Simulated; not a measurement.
# Au4Zn2Si2S8, r2SCAN: a self-consistent calculation at fixed positions

Program: an electronic-structure code (development build), plane waves with its own PAW datasets. The cell is a known structure type with other elements put in, then strained and with its atoms displaced. It was generated, and needn't be a real material.

## Input

Lengths are in Å, energies in eV and positions fractional. Keys for the starting density, mixing and convergence are left out.

```yaml
crystal:
  lattice:
    - [7.807341, -0.037601, -0.022841]
    - [-0.032357, 6.823918, 0.004091]
    - [-0.018855, 0.003925, 6.461072]
  atoms:
    - { symbol: Au, position: [0.25673, 0.169858, 0.335942] }
    - { symbol: Au, position: [0.257284, 0.847156, 0.83908] }
    - { symbol: Au, position: [0.748594, 0.159322, 0.34356] }
    - { symbol: Au, position: [0.738572, 0.817973, 0.826716] }
    - { symbol: Zn, position: [0.977021, 0.362792, 0.84131] }
    - { symbol: Zn, position: [0.512404, 0.657761, 0.347746] }
    - { symbol: Si, position: [0.006307, 0.674227, 0.359192] }
    - { symbol: Si, position: [0.515464, 0.328784, 0.836674] }
    - { symbol: S, position: [0.000436, 0.371598, 0.470386] }
    - { symbol: S, position: [0.49968, 0.617127, 0.959023] }
    - { symbol: S, position: [0.98273, 0.676475, 0.010493] }
    - { symbol: S, position: [0.502972, 0.309258, 0.490781] }
    - { symbol: S, position: [0.266665, 0.171477, 0.948667] }
    - { symbol: S, position: [0.217174, 0.838902, 0.476078] }
    - { symbol: S, position: [0.733497, 0.162856, 0.941891] }
    - { symbol: S, position: [0.776418, 0.82903, 0.483222] }
kpoints:
  mp_grid: { grid: [3, 3, 3], shift: [0.0, 0.5, 0.0] }
magnetization:
  spin_polarized: false
scf:
  occupations: { method: fermi_dirac, width: 0.131 }
  lower_state_search: "off"
hamiltonian:
  pseudopotentials: { kind: paw }
  xc: r2scan
basis:
  ecutwfc: 500
```

## Result

- Free energy: -67834.8911 eV per cell, -4239.6807 eV per atom (its zero depends on the PAW datasets)
- Energy extrapolated to zero smearing: -67834.8853 eV per cell
- Valence electrons: 156
- k-points at the start of the run: 14
- Spin: not polarised

Electrons near each atom are the smooth valence density's integral over a sphere (radii in Å: Au 1.40, Zn 1.40, Si 1.40, S 1.32). The spheres may overlap, only waves up to 11 Å⁻¹ are summed, and the values aren't ionic charges.

| Atom | Electrons |
|---|---|
| Au 1 | 17.93 |
| Au 2 | 17.95 |
| Au 3 | 17.90 |
| Au 4 | 18.07 |
| Zn 5 | 11.09 |
| Zn 6 | 10.90 |
| Si 7 | 3.74 |
| Si 8 | 3.70 |
| S 9 | 5.45 |
| S 10 | 5.50 |
| S 11 | 5.43 |
| S 12 | 5.54 |
| S 13 | 5.43 |
| S 14 | 5.54 |
| S 15 | 5.48 |
| S 16 | 5.60 |

Long-wave Fourier components of the smooth valence density, as its integral over the cell times exp(-iG·r), in electrons:

| h k l | d, Å | Re | Im |
|---|---|---|---|
| 1 0 0 | 7.807 | -2.16 | 3.29 |
| 0 1 0 | 6.824 | 17.3 | 0.54 |
| 0 0 1 | 6.461 | -2.53 | 3.04 |
| 1 -1 0 | 5.162 | -0.21 | 5.37 |
| 1 1 0 | 5.114 | -3.90 | -12.1 |
| 1 0 -1 | 4.992 | 7.96 | -10.5 |
| 1 0 1 | 4.963 | 3.70 | 8.60 |
| 0 1 1 | 4.694 | -28.7 | 15.0 |
| 0 1 -1 | 4.689 | 25.0 | 15.9 |
| 1 -1 -1 | 4.042 | -5.66 | 6.50 |
| 1 -1 1 | 4.024 | -4.25 | -9.56 |
| 1 1 -1 | 4.016 | -8.15 | 3.31 |
| 1 1 1 | 4.004 | 0.30 | -10.4 |
| 2 0 0 | 3.904 | -34.1 | 1.33 |

This state isn't known to be the ground state.
